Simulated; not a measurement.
# Hg2Al2F10, r2SCAN: a self-consistent calculation at fixed positions

Program: an electronic-structure code (development build), plane waves with its own PAW datasets. The cell is a known structure type with other elements put in, at an estimated volume. It was generated, and needn't be a real material.

## Input

Lengths are in Å, energies in eV and positions fractional. Keys for the starting density, mixing and convergence are left out.

```yaml
crystal:
  lattice:
    - [3.790903, 0.0, 0.0]
    - [1.895451, -5.21187, 0.0]
    - [0.0, 0.0, -10.088412]
  atoms:
    - { symbol: Hg, position: [0.5, 0.0, 0.0] }
    - { symbol: Hg, position: [0.5, 0.0, 0.5] }
    - { symbol: Al, position: [0.2059, 0.5882, 0.75] }
    - { symbol: Al, position: [0.7941, 0.4118, 0.25] }
    - { symbol: F, position: [0.3296, 0.3408, 0.8824] }
    - { symbol: F, position: [0.6704, 0.6592, 0.3824] }
    - { symbol: F, position: [0.6704, 0.6592, 0.1176] }
    - { symbol: F, position: [0.3296, 0.3408, 0.6176] }
    - { symbol: F, position: [0.0731, 0.8538, 0.8844] }
    - { symbol: F, position: [0.9269, 0.1462, 0.3844] }
    - { symbol: F, position: [0.9269, 0.1462, 0.1156] }
    - { symbol: F, position: [0.0731, 0.8538, 0.6156] }
    - { symbol: F, position: [0.6923, 0.6154, 0.75] }
    - { symbol: F, position: [0.3077, 0.3846, 0.25] }
kpoints:
  mp_grid: { grid: [5, 4, 2], shift: [0.0, 0.0, 0.5] }
magnetization:
  spin_polarized: false
scf:
  occupations: { method: fermi_dirac }
  lower_state_search: "off"
hamiltonian:
  pseudopotentials: { kind: paw }
  xc: r2scan
basis:
  ecutwfc: 500
```

## Result

- Free energy: -36844.2692 eV per cell, -2631.7335 eV per atom (its zero depends on the PAW datasets)
- Energy extrapolated to zero smearing: -36844.2692 eV per cell
- Valence electrons: 116
- k-points at the start of the run: 11
- Spin: not polarised

Electrons near each atom are the smooth valence density's integral over a sphere (radii in Å: Hg 1.40, Al 1.40, F 0.96). The spheres may overlap, only waves up to 11 Å⁻¹ are summed, and the values aren't ionic charges.

| Atom | Electrons |
|---|---|
| Hg 1 | 18.38 |
| Hg 2 | 18.38 |
| Al 3 | 3.33 |
| Al 4 | 3.33 |
| F 5 | 6.77 |
| F 6 | 6.77 |
| F 7 | 6.77 |
| F 8 | 6.77 |
| F 9 | 6.74 |
| F 10 | 6.74 |
| F 11 | 6.74 |
| F 12 | 6.74 |
| F 13 | 6.80 |
| F 14 | 6.80 |

Long-wave Fourier components of the smooth valence density, as its integral over the cell times exp(-iG·r), in electrons:

| h k l | d, Å | Re | Im |
|---|---|---|---|
| 0 1 0 | 5.212 | 22.8 | 0.00 |
| 0 0 2 | 5.044 | 22.7 | 0.00 |
| 0 1 1 | 4.630 | -8.62 | 0.00 |
| 0 1 -1 | 4.630 | 8.62 | 0.00 |
| 0 1 2 | 3.625 | 38.8 | 0.00 |
| 0 1 -2 | 3.625 | 38.8 | 0.00 |
| 1 1 0 | 3.563 | -22.0 | 0.00 |
| 1 0 0 | 3.563 | -22.0 | 0.00 |
| 1 0 1 | 3.359 | 10.7 | 0.00 |
| 1 0 -1 | 3.359 | -10.7 | 0.00 |
| 1 1 1 | 3.359 | -10.7 | 0.00 |
| 1 1 -1 | 3.359 | 10.7 | 0.00 |
| 1 0 2 | 2.910 | -19.4 | 0.00 |
| 1 0 -2 | 2.910 | -19.4 | 0.00 |

This state isn't known to be the ground state.
